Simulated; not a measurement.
# HHg4, r2SCAN: a self-consistent calculation at fixed positions

Program: an electronic-structure code (development build), plane waves with its own PAW datasets. The cell is a known structure type with other elements put in, at an estimated volume. It was generated, and needn't be a real material.

## Input

Lengths are in Å, energies in eV and positions fractional. Keys for the starting density, mixing and convergence are left out.

```yaml
crystal:
  lattice:
    - [-3.047941, 3.047941, 3.047941]
    - [3.047941, -3.047941, 3.047941]
    - [3.047941, 3.047941, -3.047941]
  atoms:
    - { symbol: H, position: [0.0, 0.0, 0.0] }
    - { symbol: Hg, position: [0.5, 0.5, 0.5] }
    - { symbol: Hg, position: [0.5, 0.0, 0.0] }
    - { symbol: Hg, position: [0.0, 0.0, 0.5] }
    - { symbol: Hg, position: [0.0, 0.5, 0.0] }
kpoints:
  mp_grid: { grid: [4, 4, 4], shift: [0.5, 0.5, 0.5] }
magnetization:
  spin_polarized: false
scf:
  occupations: { method: fermi_dirac }
  lower_state_search: "off"
hamiltonian:
  pseudopotentials: { kind: paw }
  xc: r2scan
basis:
  ecutwfc: 500
```

## Result

- Free energy: -55325.5622 eV per cell, -11065.1124 eV per atom (its zero depends on the PAW datasets)
- Energy extrapolated to zero smearing: -55325.5371 eV per cell
- Valence electrons: 81
- k-points at the start of the run: 6
- Spin: not polarised

Electrons near each atom are the smooth valence density's integral over a sphere (radii in Å: H 0.66, Hg 1.40). The spheres may overlap, only waves up to 11 Å⁻¹ are summed, and the values aren't ionic charges.

| Atom | Electrons |
|---|---|
| H 1 | 0.49 |
| Hg 2 | 18.53 |
| Hg 3 | 18.53 |
| Hg 4 | 18.53 |
| Hg 5 | 18.53 |

Long-wave Fourier components of the smooth valence density, as its integral over the cell times exp(-iG·r), in electrons:

| h k l | d, Å | Re | Im |
|---|---|---|---|
| 0 0 1 | 4.310 | 0.84 | 0.00 |
| 0 1 0 | 4.310 | 0.84 | 0.00 |
| 0 1 -1 | 4.310 | 0.84 | 0.00 |
| 1 0 0 | 4.310 | 0.84 | 0.00 |
| 1 0 -1 | 4.310 | 0.84 | 0.00 |
| 1 -1 0 | 4.310 | 0.84 | 0.00 |
| 1 1 -1 | 3.048 | -50.0 | 0.00 |
| 1 -1 1 | 3.048 | -50.0 | 0.00 |
| 1 -1 -1 | 3.048 | -50.0 | 0.00 |
| 0 1 1 | 2.489 | 0.52 | 0.00 |
| 0 1 -2 | 2.489 | 0.52 | 0.00 |
| 0 2 -1 | 2.489 | 0.52 | 0.00 |
| 1 0 1 | 2.489 | 0.52 | 0.00 |
| 1 0 -2 | 2.489 | 0.52 | 0.00 |

This state isn't known to be the ground state.
